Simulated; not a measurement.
# Na6O5Pb, a composed functional: a self-consistent calculation at fixed positions

Program: an electronic-structure code (development build), plane waves with its own PAW datasets. The cell is a slab in vacuum. It was generated, and needn't be a real material.

## Input

Lengths are in Å, energies in eV and positions fractional. Keys for the starting density, mixing and convergence are left out.

```yaml
crystal:
  lattice:
    - [6.320375, 0.0, 0.0]
    - [-1.579049, 6.035096, 0.0]
    - [0.0, 0.0, 20.98764136]
  atoms:
    - { symbol: Na, position: [0.3197, 0.20357, 0.58089805] }
    - { symbol: Na, position: [0.736171, 0.663698, 0.58766242] }
    - { symbol: Na, position: [0.131168, 0.284232, 0.45995118] }
    - { symbol: Na, position: [0.716757, 0.885061, 0.4598359] }
    - { symbol: O, position: [0.498309, 0.05523, 0.53540578] }
    - { symbol: O, position: [0.077023, 0.927844, 0.59499975] }
    - { symbol: O, position: [0.93561, 0.464865, 0.51485656] }
    - { symbol: O, position: [0.391151, 0.571558, 0.47594296] }
    - { symbol: O, position: [0.016221, 0.940055, 0.40500025] }
    - { symbol: Na, position: [0.635153, 0.391092, 0.47146767] }
    - { symbol: Na, position: [0.842587, 0.159954, 0.59166209] }
    - { symbol: Pb, position: [0.226333, 0.691366, 0.54051754] }
kpoints:
  mp_grid: { grid: [3, 3, 1], shift: [0.5, 0.5, 0.0] }
magnetization:
  spin_polarized: false
scf:
  occupations: { method: fermi_dirac }
  lower_state_search: "off"
hamiltonian:
  pseudopotentials: { kind: paw }
  xc: { exchange: slater, correlation: lda }
efield:
  axis: 3
  dipole_correction: true
basis:
  ecutwfc: 420
```

## Result

- Free energy: -23173.3007 eV per cell, -1931.1084 eV per atom (its zero depends on the PAW datasets)
- Energy extrapolated to zero smearing: -23173.1432 eV per cell
- Valence electrons: 98
- k-points at the start of the run: 5
- Spin: not polarised

Electrons near each atom are the smooth valence density's integral over a sphere (radii in Å: Na 1.40, O 0.95, Pb 1.40). The spheres may overlap, only waves up to 11 Å⁻¹ are summed, and the values aren't ionic charges.

| Atom | Electrons |
|---|---|
| Na 1 | 8.96 |
| Na 2 | 8.28 |
| Na 3 | 8.53 |
| Na 4 | 8.38 |
| O 5 | 5.51 |
| O 6 | 5.52 |
| O 7 | 5.60 |
| O 8 | 5.63 |
| O 9 | 5.31 |
| Na 10 | 8.60 |
| Na 11 | 8.35 |
| Pb 12 | 12.25 |

Long-wave Fourier components of the smooth valence density, as the integral over the cell of the density times exp(-iG·r), in electrons:

| h k l | d, Å | Re | Im |
|---|---|---|---|
| 0 0 1 | 20.988 | -89.8 | 12.1 |
| 0 0 2 | 10.494 | 68.0 | -19.8 |
| 0 0 3 | 6.996 | -39.3 | 20.3 |
| 1 0 0 | 6.114 | 6.64 | -0.92 |
| 0 1 0 | 6.035 | 1.93 | -0.36 |
| 1 0 1 | 5.870 | -3.89 | 1.61 |
| 1 0 -1 | 5.870 | -5.14 | 0.92 |
| 0 1 1 | 5.800 | 0.61 | 2.20 |
| 0 1 -1 | 5.800 | -0.01 | -1.29 |
| 1 0 2 | 5.283 | -2.74 | -2.71 |
| 1 0 -2 | 5.283 | 0.98 | -1.57 |
| 0 0 4 | 5.247 | 12.0 | -13.7 |
| 0 1 2 | 5.232 | -6.05 | -3.71 |
| 0 1 -2 | 5.232 | -6.04 | 2.47 |

This state isn't known to be the ground state.
